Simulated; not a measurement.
# Ru2Tl2Gd2, a composed functional: a self-consistent calculation at fixed positions

Program: an electronic-structure code (development build), plane waves with its own PAW datasets. The cell is a known structure type with other elements put in, at an estimated volume. It was generated, and needn't be a real material.

## Input

Lengths are in Å, energies in eV and positions fractional. Keys for the starting density, mixing and convergence are left out.

```yaml
crystal:
  lattice:
    - [4.520505, 0.0, 0.0]
    - [0.0, 4.520505, 0.0]
    - [0.0, 0.0, 7.134447]
  atoms:
    - { symbol: Ru, position: [0.75, 0.25, 0.0] }
    - { symbol: Ru, position: [0.25, 0.75, 0.0] }
    - { symbol: Tl, position: [0.25, 0.25, 0.175] }
    - { symbol: Tl, position: [0.75, 0.75, 0.825] }
    - { symbol: Gd, position: [0.25, 0.25, 0.679] }
    - { symbol: Gd, position: [0.75, 0.75, 0.321] }
kpoints:
  mp_grid: { grid: [2, 2, 2], shift: [0, 0, 0] }
magnetization:
  spin_polarized: false
scf:
  occupations: { method: fermi_dirac }
hamiltonian:
  pseudopotentials: { kind: paw }
  xc:
    exchange: pbe
    correlation: pbe
    exx: { coeff: 0.17, omega: 0.169 }
basis:
  ecutwfc: 420
```

## Result

The hybrid ran on the mesh above. Its free energy and density were then corrected to a 4×4×3 mesh, by adding the change that a PBE run showed between the two meshes.

- Free energy: -53302.1483 eV per cell, -8883.6914 eV per atom (its zero depends on the PAW datasets)
- Valence electrons: 94
- Spin: not polarised

Electrons near each atom are the smooth valence density's integral over a sphere (radii in Å: Ru 1.40, Tl 1.40, Gd 1.40). The spheres may overlap, only waves up to 11 Å⁻¹ are summed, and the values aren't ionic charges.

| Atom | Electrons |
|---|---|
| Ru 1 | 15.32 |
| Ru 2 | 15.32 |
| Tl 3 | 11.73 |
| Tl 4 | 11.73 |
| Gd 5 | 15.84 |
| Gd 6 | 15.84 |

Long-wave Fourier components of the smooth valence density, as its integral over the cell times exp(-iG·r), in electrons:

| h k l | d, Å | Re | Im |
|---|---|---|---|
| 0 0 1 | 7.134 | 25.9 | 0.00 |
| 0 1 1 | 3.818 | 7.26 | 0.00 |
| 0 1 -1 | 3.818 | -7.26 | 0.00 |
| 1 0 1 | 3.818 | 7.26 | 0.00 |
| 1 0 -1 | 3.818 | -7.26 | 0.00 |
| 0 0 2 | 3.567 | -2.68 | 0.00 |
| 1 1 0 | 3.196 | -16.6 | 0.00 |
| 1 -1 0 | 3.196 | 16.5 | 0.00 |
| 1 1 1 | 2.917 | 21.9 | 0.00 |
| 1 1 -1 | 2.917 | 21.9 | 0.00 |
| 1 -1 1 | 2.917 | -21.9 | 0.00 |
| 1 -1 -1 | 2.917 | -21.9 | 0.00 |
| 0 1 2 | 2.800 | -25.8 | 0.00 |
| 0 1 -2 | 2.800 | 25.8 | 0.00 |

This state isn't known to be the ground state.
